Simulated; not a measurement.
# Cs2InNaF6, PBE: a self-consistent calculation at fixed positions

Program: an electronic-structure code (development build), plane waves with its own PAW datasets. The cell is disordered. It was generated, and needn't be a real material.

## Input

Lengths are in Å, energies in eV and positions fractional. Keys for the starting density, mixing and convergence are left out.

```yaml
crystal:
  lattice:
    - [5.674495, 0.241695, -0.720663]
    - [-0.064682, 6.433798, 0.570096]
    - [0.351405, 0.514049, 5.031404]
  atoms:
    - { symbol: Cs, position: [0.580084, 0.077423, 0.607672] }
    - { symbol: Cs, position: [0.690381, 0.524496, 0.002016] }
    - { symbol: In, position: [0.073201, 0.258735, 0.417335] }
    - { symbol: Na, position: [0.09259, 0.818868, 0.432636] }
    - { symbol: F, position: [0.098338, 0.078603, 0.839006] }
    - { symbol: F, position: [0.384729, 0.849269, 0.132614] }
    - { symbol: F, position: [0.879847, 0.519009, 0.514676] }
    - { symbol: F, position: [0.551803, 0.699631, 0.428495] }
    - { symbol: F, position: [0.145055, 0.301986, 0.940878] }
    - { symbol: F, position: [0.219959, 0.547864, 0.848939] }
kpoints:
  mp_grid: { grid: [3, 3, 4], shift: [0.5, 0.0, 0.5] }
magnetization:
  spin_polarized: false
scf:
  occupations: { method: fermi_dirac }
  lower_state_search: "off"
hamiltonian:
  pseudopotentials: { kind: paw }
  xc: pbe
basis:
  ecutwfc: 420
```

## Result

- Free energy: -23271.3910 eV per cell, -2327.1391 eV per atom (its zero depends on the PAW datasets)
- Energy extrapolated to zero smearing: -23271.2959 eV per cell
- Valence electrons: 82
- k-points at the start of the run: 18
- Spin: not polarised

Electrons near each atom are the smooth valence density's integral over a sphere (radii in Å: Cs 1.40, In 1.40, Na 1.40, F 0.96). The spheres may overlap, only waves up to 11 Å⁻¹ are summed, and the values aren't ionic charges.

| Atom | Electrons |
|---|---|
| Cs 1 | 6.73 |
| Cs 2 | 6.75 |
| In 3 | 11.51 |
| Na 4 | 8.30 |
| F 5 | 6.68 |
| F 6 | 6.62 |
| F 7 | 6.71 |
| F 8 | 6.64 |
| F 9 | 6.65 |
| F 10 | 6.62 |

Long-wave Fourier components of the smooth valence density, as its integral over the cell times exp(-iG·r), in electrons:

| h k l | d, Å | Re | Im |
|---|---|---|---|
| 0 1 0 | 6.341 | -5.44 | -0.54 |
| 1 0 0 | 5.715 | 12.6 | -13.5 |
| 0 0 1 | 4.971 | -9.48 | 1.21 |
| 0 1 1 | 4.331 | 6.05 | -5.44 |
| 1 1 0 | 4.313 | -6.76 | -23.2 |
| 1 -1 0 | 4.180 | 0.41 | 8.52 |
| 1 0 -1 | 3.861 | -8.80 | -12.7 |
| 1 0 1 | 3.649 | -4.56 | -4.97 |
| 0 1 -1 | 3.596 | -9.92 | -2.44 |
| 1 -1 -1 | 3.499 | 5.07 | 1.88 |
| 1 1 1 | 3.406 | -7.91 | -1.20 |
| 0 2 0 | 3.171 | -4.62 | -1.78 |
| 1 1 -1 | 3.128 | 11.7 | 2.49 |
| 1 -1 1 | 2.966 | 1.89 | 7.80 |

This state isn't known to be the ground state.
